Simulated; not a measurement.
# Ca2H2Cl2, PBE: a self-consistent calculation at fixed positions

Program: an electronic-structure code (development build), plane waves with its own PAW datasets. The cell is strained, with displaced atoms. It was generated, and needn't be a real material.

## Input

Lengths are in Å, energies in eV and positions fractional. Keys for the starting density, mixing and convergence are left out.

```yaml
crystal:
  lattice:
    - [3.849289, 0.011349, 0.000937]
    - [0.011349, 3.854771, 0.014852]
    - [0.00167, 0.02646, 6.953247]
  atoms:
    - { symbol: Ca, position: [0.057136, 0.465621, 0.149765] }
    - { symbol: Ca, position: [0.479086, 0.081847, 0.821025] }
    - { symbol: H, position: [0.016266, 0.947109, 0.027696] }
    - { symbol: H, position: [0.47246, 0.517386, 0.991361] }
    - { symbol: Cl, position: [0.954935, 0.459626, 0.682017] }
    - { symbol: Cl, position: [0.533631, 0.977087, 0.301102] }
kpoints:
  mp_grid: { grid: [5, 5, 3], shift: [0.0, 0.5, 0.0] }
magnetization:
  spin_polarized: false
scf:
  occupations: { method: fermi_dirac, width: 0.0457 }
  lower_state_search: "off"
hamiltonian:
  pseudopotentials: { kind: paw }
  xc: pbe
basis:
  ecutwfc: 420
```

## Result

- Free energy: -5832.4681 eV per cell, -972.0780 eV per atom (its zero depends on the PAW datasets)
- Energy extrapolated to zero smearing: -5832.4681 eV per cell
- Valence electrons: 36
- k-points at the start of the run: 38
- Spin: not polarised

Electrons near each atom are the smooth valence density's integral over a sphere (radii in Å: Ca 1.40, H 0.66, Cl 1.28). The spheres may overlap, only waves up to 11 Å⁻¹ are summed, and the values aren't ionic charges.

| Atom | Electrons |
|---|---|
| Ca 1 | 8.56 |
| Ca 2 | 8.53 |
| H 3 | 0.70 |
| H 4 | 0.72 |
| Cl 5 | 6.29 |
| Cl 6 | 6.25 |

Long-wave Fourier components of the smooth valence density, as its integral over the cell times exp(-iG·r), in electrons:

| h k l | d, Å | Re | Im |
|---|---|---|---|
| 0 0 1 | 6.953 | 6.32 | 0.41 |
| 0 1 0 | 3.855 | -0.64 | -4.90 |
| 1 0 0 | 3.849 | -0.44 | -1.22 |
| 0 0 2 | 3.477 | -10.2 | -1.91 |
| 0 1 1 | 3.382 | 2.32 | 0.47 |
| 1 0 1 | 3.368 | -0.87 | -5.54 |
| 1 0 -1 | 3.367 | 1.67 | 0.24 |
| 0 1 -1 | 3.360 | -4.17 | -3.42 |
| 1 1 0 | 2.732 | -14.0 | 1.52 |
| 1 -1 0 | 2.716 | -12.8 | 0.55 |
| 0 1 2 | 2.591 | -1.55 | 13.7 |
| 1 0 2 | 2.581 | 1.10 | -12.4 |
| 1 0 -2 | 2.579 | 2.93 | 11.9 |
| 0 1 -2 | 2.572 | -1.85 | -8.89 |

This state isn't known to be the ground state.
